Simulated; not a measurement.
# Bi4La2, PBE: a self-consistent calculation at fixed positions

Program: an electronic-structure code (development build), plane waves with its own PAW datasets. The cell is a known structure type with other elements put in, at an estimated volume. It was generated, and needn't be a real material.

## Input

Lengths are in Å, energies in eV and positions fractional. Keys for the starting density, mixing and convergence are left out.

```yaml
crystal:
  lattice:
    - [4.595838, 0.0, 0.0]
    - [0.0, 4.595838, 0.0]
    - [0.0, 0.0, 9.512935]
  atoms:
    - { symbol: Bi, position: [0.0, 0.0, 0.0] }
    - { symbol: Bi, position: [0.5, 0.5, 0.0] }
    - { symbol: Bi, position: [0.5, 0.0, 0.63] }
    - { symbol: Bi, position: [0.0, 0.5, 0.37] }
    - { symbol: La, position: [0.5, 0.0, 0.28] }
    - { symbol: La, position: [0.0, 0.5, 0.72] }
kpoints:
  mp_grid: { grid: [4, 4, 2], shift: [0.5, 0.5, 0.5] }
magnetization:
  spin_polarized: false
scf:
  occupations: { method: fermi_dirac }
  lower_state_search: "off"
hamiltonian:
  pseudopotentials: { kind: paw }
  xc: pbe
basis:
  ecutwfc: 420
```

## Result

- Free energy: -62090.3003 eV per cell, -10348.3834 eV per atom (its zero depends on the PAW datasets)
- Energy extrapolated to zero smearing: -62090.2438 eV per cell
- Valence electrons: 82
- k-points at the start of the run: 3
- Spin: not polarised

Electrons near each atom are the smooth valence density's integral over a sphere (radii in Å: Bi 1.40, La 1.40). The spheres may overlap, only waves up to 11 Å⁻¹ are summed, and the values aren't ionic charges.

| Atom | Electrons |
|---|---|
| Bi 1 | 12.85 |
| Bi 2 | 12.85 |
| Bi 3 | 12.91 |
| Bi 4 | 12.91 |
| La 5 | 8.20 |
| La 6 | 8.20 |

Long-wave Fourier components of the smooth valence density, as the integral over the cell of the density times exp(-iG·r), in electrons:

| h k l | d, Å | Re | Im |
|---|---|---|---|
| 0 0 1 | 9.513 | 5.05 | 0.00 |
| 0 0 2 | 4.756 | 8.11 | 0.00 |
| 0 1 1 | 4.138 | 0.00 | 3.26 |
| 0 1 -1 | 4.138 | 0.00 | -3.26 |
| 1 0 1 | 4.138 | 0.00 | -3.26 |
| 1 0 -1 | 4.138 | 0.00 | 3.26 |
| 0 1 2 | 3.305 | 0.00 | -14.0 |
| 0 1 -2 | 3.305 | 0.00 | 14.0 |
| 1 0 2 | 3.305 | 0.00 | 14.0 |
| 1 0 -2 | 3.305 | 0.00 | -14.0 |
| 1 1 0 | 3.250 | -8.88 | 0.00 |
| 1 -1 0 | 3.250 | -8.88 | 0.00 |
| 0 0 3 | 3.171 | 34.1 | 0.00 |
| 1 1 1 | 3.075 | 28.8 | 0.00 |

This state isn't known to be the ground state.
